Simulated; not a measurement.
# Ba2Ti2O6, r2SCAN: a self-consistent calculation at fixed positions

Program: an electronic-structure code (development build), plane waves with its own PAW datasets. The cell matches entry 2100858 of the Crystallography Open Database, at 1.005 times its volume per atom.

## Input

Lengths are in Å, energies in eV and positions fractional. Keys for the starting density, mixing and convergence are left out.

```yaml
crystal:
  lattice:
    - [4.0060452, 4.0060452, 0.0]
    - [4.0060452, -4.0060452, 0.0]
    - [0.0, 0.0, 4.02427362]
  atoms:
    - { symbol: Ba, position: [0.0, 0.0, 0.0] }
    - { symbol: Ba, position: [0.5, 0.5, 0.0] }
    - { symbol: Ti, position: [0.0, 0.5, 0.482] }
    - { symbol: Ti, position: [0.5, 0.0, 0.482] }
    - { symbol: O, position: [0.0, 0.5, 0.016] }
    - { symbol: O, position: [0.5, 0.0, 0.016] }
    - { symbol: O, position: [0.25, 0.25, 0.515] }
    - { symbol: O, position: [0.75, 0.75, 0.515] }
    - { symbol: O, position: [0.25, 0.75, 0.515] }
    - { symbol: O, position: [0.75, 0.25, 0.515] }
kpoints:
  mp_grid: { grid: [3, 3, 5], shift: [0.0, 0.0, 0.0] }
magnetization:
  spin_polarized: true
scf:
  occupations: { method: fermi_dirac }
hamiltonian:
  pseudopotentials: { kind: paw }
  xc: r2scan
basis:
  ecutwfc: 500
```

## Result

- Free energy: -20367.6031 eV per cell, -2036.7603 eV per atom (its zero depends on the PAW datasets)
- Energy extrapolated to zero smearing: -20367.6031 eV per cell
- Valence electrons: 80
- k-points at the start of the run: 9
- Spin: collinear, with every site's spin moment under 0.01 μB

Electrons near each atom are the smooth valence density's integral over a sphere (radii in Å: Ba 1.40, Ti 1.40, O 0.95). The spheres may overlap, only waves up to 11 Å⁻¹ are summed, and the values aren't ionic charges.

| Atom | Electrons |
|---|---|
| Ba 1 | 7.44 |
| Ba 2 | 7.44 |
| Ti 3 | 11.67 |
| Ti 4 | 11.67 |
| O 5 | 5.75 |
| O 6 | 5.75 |
| O 7 | 5.74 |
| O 8 | 5.74 |
| O 9 | 5.74 |
| O 10 | 5.74 |

Long-wave Fourier components of the smooth valence density, as its integral over the cell times exp(-iG·r), in electrons:

| h k l | d, Å | Re | Im |
|---|---|---|---|
| 0 0 1 | 4.024 | -16.9 | -1.07 |
| 1 1 0 | 4.006 | -17.0 | 0.00 |
| 1 -1 0 | 4.006 | -17.0 | 0.00 |
| 1 1 1 | 2.839 | 11.0 | 2.47 |
| 1 1 -1 | 2.839 | 11.0 | -2.47 |
| 1 -1 1 | 2.839 | 11.0 | 2.47 |
| 1 -1 -1 | 2.839 | 11.0 | -2.47 |
| 0 2 0 | 2.833 | 10.9 | 0.00 |
| 2 0 0 | 2.833 | 10.9 | 0.00 |
| 0 2 1 | 2.316 | 14.2 | -3.44 |
| 0 2 -1 | 2.316 | 14.2 | 3.44 |
| 2 0 1 | 2.316 | 14.2 | -3.44 |
| 2 0 -1 | 2.316 | 14.2 | 3.44 |
| 0 0 2 | 2.012 | 29.3 | -1.45 |

This state isn't known to be the ground state.
